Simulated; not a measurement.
# Nd4Se8Cu4, PBE: a self-consistent calculation at fixed positions

Program: an electronic-structure code (development build), plane waves with its own PAW datasets. The cell is a known structure type with other elements put in, then strained and with its atoms displaced. It was generated, and needn't be a real material.

## Input

Lengths are in Å, energies in eV and positions fractional. Keys for the starting density, mixing and convergence are left out.

```yaml
crystal:
  lattice:
    - [6.851288, -0.03481, 0.043479]
    - [-0.038311, 7.467207, -0.072983]
    - [-1.020155, -0.063263, 7.104543]
  atoms:
    - { symbol: Nd, position: [0.800073, 0.053852, 0.200431] }
    - { symbol: Nd, position: [0.191386, 0.553102, 0.30042] }
    - { symbol: Nd, position: [0.18891, 0.956471, 0.806517] }
    - { symbol: Nd, position: [0.815371, 0.450424, 0.693947] }
    - { symbol: Se, position: [0.406453, 0.612413, 0.718866] }
    - { symbol: Se, position: [0.589171, 0.116998, 0.776724] }
    - { symbol: Se, position: [0.584113, 0.384502, 0.284591] }
    - { symbol: Se, position: [0.416628, 0.884193, 0.219194] }
    - { symbol: Cu, position: [0.407923, 0.156045, 0.439685] }
    - { symbol: Cu, position: [0.580133, 0.660272, 0.065065] }
    - { symbol: Cu, position: [0.585488, 0.839757, 0.565479] }
    - { symbol: Cu, position: [0.412649, 0.344286, 0.93553] }
    - { symbol: Se, position: [0.081937, 0.227934, 0.504149] }
    - { symbol: Se, position: [0.921696, 0.727811, 0.003636] }
    - { symbol: Se, position: [0.92258, 0.778057, 0.502524] }
    - { symbol: Se, position: [0.078875, 0.270803, 0.002976] }
kpoints:
  mp_grid: { grid: [3, 3, 3], shift: [0.5, 0.5, 0.5] }
magnetization:
  spin_polarized: false
scf:
  occupations: { method: fermi_dirac }
  lower_state_search: "off"
hamiltonian:
  pseudopotentials: { kind: paw }
  xc: pbe
basis:
  ecutwfc: 420
```

## Result

- Free energy: -99590.3568 eV per cell, -6224.3973 eV per atom (its zero depends on the PAW datasets)
- Energy extrapolated to zero smearing: -99589.0445 eV per cell
- Valence electrons: 260
- k-points at the start of the run: 14
- Spin: not polarised

Electrons near each atom are the smooth valence density's integral over a sphere (radii in Å: Nd 1.40, Se 1.40, Cu 1.40). The spheres may overlap, only waves up to 11 Å⁻¹ are summed, and the values aren't ionic charges.

| Atom | Electrons |
|---|---|
| Nd 1 | 11.49 |
| Nd 2 | 11.49 |
| Nd 3 | 11.50 |
| Nd 4 | 11.49 |
| Se 5 | 15.10 |
| Se 6 | 15.13 |
| Se 7 | 15.12 |
| Se 8 | 15.16 |
| Cu 9 | 18.52 |
| Cu 10 | 18.51 |
| Cu 11 | 18.49 |
| Cu 12 | 18.50 |
| Se 13 | 15.16 |
| Se 14 | 15.15 |
| Se 15 | 15.15 |
| Se 16 | 15.17 |

Long-wave Fourier components of the smooth valence density, as its integral over the cell times exp(-iG·r), in electrons:

| h k l | d, Å | Re | Im |
|---|---|---|---|
| 0 1 0 | 7.466 | 0.44 | -0.35 |
| 0 0 1 | 7.110 | -0.94 | 0.31 |
| 1 0 0 | 6.787 | -42.8 | -1.93 |
| 1 0 -1 | 5.281 | -0.53 | -1.52 |
| 0 1 -1 | 5.199 | -22.8 | 0.62 |
| 0 1 1 | 5.100 | -20.4 | 0.68 |
| 1 -1 0 | 5.054 | 25.0 | 1.89 |
| 1 1 0 | 4.990 | -24.6 | 0.56 |
| 1 0 1 | 4.606 | 0.51 | 0.72 |
| 1 1 -1 | 4.321 | 16.7 | 0.13 |
| 1 -1 -1 | 4.303 | 14.8 | 0.56 |
| 1 -1 1 | 3.958 | 21.2 | 1.90 |
| 1 1 1 | 3.884 | 21.1 | -0.07 |
| 0 2 0 | 3.733 | -40.3 | -0.42 |

This state isn't known to be the ground state.
